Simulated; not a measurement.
# Cl2N2Hf2, r2SCAN: a self-consistent calculation at fixed positions

Program: an electronic-structure code (development build), plane waves with its own PAW datasets. The cell is a known structure type with other elements put in, then strained and with its atoms displaced. It was generated, and needn't be a real material.

## Input

Lengths are in Å, energies in eV and positions fractional. Keys for the starting density, mixing and convergence are left out.

```yaml
crystal:
  lattice:
    - [4.003477, -0.006842, -0.039331]
    - [-0.005918, 3.542238, -0.006129]
    - [-0.08259, -0.014878, 8.265824]
  atoms:
    - { symbol: Cl, position: [0.232742, 0.263399, 0.336845] }
    - { symbol: Cl, position: [0.728197, 0.798975, 0.686129] }
    - { symbol: "N", position: [0.24861, 0.265652, 0.955831] }
    - { symbol: "N", position: [0.783988, 0.717711, 0.031038] }
    - { symbol: Hf, position: [0.269089, 0.736515, 0.096498] }
    - { symbol: Hf, position: [0.766247, 0.250272, 0.914292] }
kpoints:
  mp_grid: { grid: [5, 5, 2], shift: [0.0, 0.0, 0.5] }
magnetization:
  spin_polarized: false
scf:
  occupations: { method: fermi_dirac }
  lower_state_search: "off"
hamiltonian:
  pseudopotentials: { kind: paw }
  xc: r2scan
basis:
  ecutwfc: 500
```

## Result

- Free energy: -34414.1675 eV per cell, -5735.6946 eV per atom (its zero depends on the PAW datasets)
- Energy extrapolated to zero smearing: -34414.1675 eV per cell
- Valence electrons: 76
- k-points at the start of the run: 25
- Spin: not polarised

Electrons near each atom are the smooth valence density's integral over a sphere (radii in Å: Cl 1.28, N 1.02, Hf 1.40). The spheres may overlap, only waves up to 11 Å⁻¹ are summed, and the values aren't ionic charges.

| Atom | Electrons |
|---|---|
| Cl 1 | 6.23 |
| Cl 2 | 6.29 |
| N 3 | 5.25 |
| N 4 | 5.33 |
| Hf 5 | 24.41 |
| Hf 6 | 24.78 |

Long-wave Fourier components of the smooth valence density, as its integral over the cell times exp(-iG·r), in electrons:

| h k l | d, Å | Re | Im |
|---|---|---|---|
| 0 0 1 | 8.265 | 44.2 | -0.53 |
| 0 0 2 | 4.132 | 18.8 | 0.32 |
| 1 0 0 | 4.003 | 0.47 | -0.03 |
| 1 0 -1 | 3.631 | 27.3 | 0.12 |
| 1 0 1 | 3.575 | -25.7 | 2.47 |
| 0 1 0 | 3.542 | -1.89 | -0.34 |
| 0 1 -1 | 3.260 | -17.3 | -2.52 |
| 0 1 1 | 3.252 | 11.8 | 2.17 |
| 1 0 -2 | 2.904 | 23.4 | -2.22 |
| 1 0 2 | 2.847 | -21.3 | 5.28 |
| 0 0 3 | 2.755 | 6.30 | -0.21 |
| 0 1 -2 | 2.694 | -38.8 | -2.91 |
| 0 1 2 | 2.685 | 34.7 | -1.89 |
| 1 -1 0 | 2.657 | -19.9 | 5.68 |

This state isn't known to be the ground state.
